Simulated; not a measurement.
# Be, PBE: a self-consistent calculation at fixed positions

Program: an electronic-structure code (development build), plane waves with its own PAW datasets. The system is an isolated atom, molecule or cluster in a periodic box.

## Input

Lengths are in Å, energies in eV and positions fractional. Keys for the starting density, mixing and convergence are left out.

```yaml
crystal:
  lattice:
    - [9.104839, 0.0, 0.0]
    - [0.0, 7.754386, 0.0]
    - [0.0, 0.0, 7.771785]
  atoms:
    - { symbol: Be, position: [0.676345, 0.671885, 0.803344] }
kpoints:
  mp_grid: { grid: [1, 1, 1], shift: [0.0, 0.0, 0.0] }
magnetization:
  spin_polarized: false
scf:
  occupations: { method: fermi_dirac }
  lower_state_search: "off"
hamiltonian:
  pseudopotentials: { kind: paw }
  xc: pbe
basis:
  ecutwfc: 420
```

## Result

- Free energy: -89.0588 eV per cell, -89.0588 eV per atom (its zero depends on the PAW datasets)
- Energy extrapolated to zero smearing: -89.0588 eV per cell
- Valence electrons: 2
- k-points at the start of the run: 1
- Spin: not polarised

Electrons near each atom are the smooth valence density's integral over a sphere (radii in Å: Be 1.31). The spheres may overlap, only waves up to 11 Å⁻¹ are summed, and the values aren't ionic charges.

| Atom | Electrons |
|---|---|
| Be 1 | 1.03 |

Long-wave Fourier components of the smooth valence density, as its integral over the cell times exp(-iG·r), in electrons:

| h k l | d, Å | Re | Im |
|---|---|---|---|
| 1 0 0 | 9.105 | -0.74 | 1.49 |
| 0 0 1 | 7.772 | 0.51 | 1.47 |
| 0 1 0 | 7.754 | -0.73 | 1.37 |
| 1 0 1 | 5.911 | -1.30 | -0.17 |
| 1 0 -1 | 5.911 | 0.91 | 0.94 |
| 1 1 0 | 5.904 | -0.76 | -1.06 |
| 1 -1 0 | 5.904 | 1.31 | -0.04 |
| 0 1 1 | 5.489 | -1.21 | -0.19 |
| 0 1 -1 | 5.489 | 0.83 | 0.90 |
| 1 1 1 | 4.701 | 0.60 | -0.84 |
| 1 1 -1 | 4.701 | -0.99 | 0.29 |
| 1 -1 1 | 4.701 | 0.37 | 0.96 |
| 1 -1 -1 | 4.701 | 0.31 | -0.98 |
| 2 0 0 | 4.552 | -0.60 | -0.79 |

This state isn't known to be the ground state.
